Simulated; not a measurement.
# Ti2S2Fe2O2, LDA with spin-orbit coupling: a self-consistent calculation at fixed positions

Program: an electronic-structure code (development build), plane waves with its own PAW datasets. The cell is a known structure type with other elements put in, at an estimated volume. It was generated, and needn't be a real material.

## Input

Lengths are in Å, energies in eV and positions fractional. Keys for the starting density, mixing and convergence are left out.

```yaml
crystal:
  lattice:
    - [3.87650432, 0.0, 0.0]
    - [0.0, 3.87650432, 0.0]
    - [0.0, 0.0, 8.7685125]
  atoms:
    - { symbol: Ti, position: [0.75, 0.25, 0.5], spin: 1, spin_axis: [1.0, 0.0, 0.0] }
    - { symbol: Ti, position: [0.25, 0.75, 0.5], spin: 1, spin_axis: [1.0, 0.0, 0.0] }
    - { symbol: S, position: [0.25, 0.25, 0.3442] }
    - { symbol: S, position: [0.75, 0.75, 0.6558] }
    - { symbol: Fe, position: [0.25, 0.75, 0.0], spin: 4, spin_axis: [1.0, 0.0, 0.0] }
    - { symbol: Fe, position: [0.75, 0.25, 0.0], spin: 4, spin_axis: [1.0, 0.0, 0.0] }
    - { symbol: O, position: [0.25, 0.25, 0.9256] }
    - { symbol: O, position: [0.75, 0.75, 0.0744] }
kpoints:
  mp_grid: { grid: [5, 5, 2], shift: [0.5, 0.5, 0.0] }
magnetization:
  noncollinear: true
  spin_orbit: true
scf:
  occupations: { method: fermi_dirac }
hamiltonian:
  pseudopotentials: { kind: paw_fr }
  xc: lda
basis:
  ecutwfc: 420
```

## Result

- Free energy: -16591.7437 eV per cell, -2073.9680 eV per atom (its zero depends on the PAW datasets)
- Energy extrapolated to zero smearing: -16591.6170 eV per cell
- Valence electrons: 80
- k-points at the start of the run: 18
- Spin: spinor wavefunctions
- Total spin moment of the cell: about (7.7, 0.0, 0.0) μB

Electrons near each atom are the smooth valence density's integral over a sphere (radii in Å: Ti 1.40, S 1.32, Fe 1.40, O 0.95). The spheres may overlap, only waves up to 11 Å⁻¹ are summed, and the values aren't ionic charges. The spin moments are the program's own, under a smooth weight round each atom that overlaps its neighbours', so an atom can show some of a neighbour's spin and they needn't add up to the total.

| Atom | Electrons | Spin moment (x, y, z), μB |
|---|---|---|
| Ti 1 | 11.34 | -0.07, 0.00, 0.00 |
| Ti 2 | 11.34 | -0.07, 0.00, 0.00 |
| S 3 | 5.53 | 0.00, 0.00, 0.00 |
| S 4 | 5.53 | 0.00, 0.00, 0.00 |
| Fe 5 | 15.59 | 3.37, 0.00, 0.00 |
| Fe 6 | 15.59 | 3.37, 0.00, 0.00 |
| O 7 | 5.62 | 0.75, 0.00, 0.00 |
| O 8 | 5.62 | 0.75, 0.00, 0.00 |

Long-wave Fourier components of the smooth valence density, as its integral over the cell times exp(-iG·r), in electrons:

| h k l | d, Å | Re | Im |
|---|---|---|---|
| 0 0 1 | 8.768 | 12.4 | 0.00 |
| 0 0 2 | 4.384 | 48.3 | 0.00 |
| 0 1 1 | 3.546 | -1.02 | 0.00 |
| 0 1 -1 | 3.546 | 1.02 | 0.00 |
| 1 0 1 | 3.546 | -1.02 | 0.00 |
| 1 0 -1 | 3.546 | 1.02 | 0.00 |
| 0 0 3 | 2.923 | 14.1 | 0.00 |
| 0 1 2 | 2.904 | 11.7 | 0.00 |
| 0 1 -2 | 2.904 | -11.7 | 0.00 |
| 1 0 2 | 2.904 | 11.7 | 0.00 |
| 1 0 -2 | 2.904 | -11.7 | 0.00 |
| 1 1 0 | 2.741 | 22.1 | 0.00 |
| 1 -1 0 | 2.741 | -22.1 | 0.00 |
| 1 1 1 | 2.616 | 2.97 | 0.00 |

This state isn't known to be the ground state.
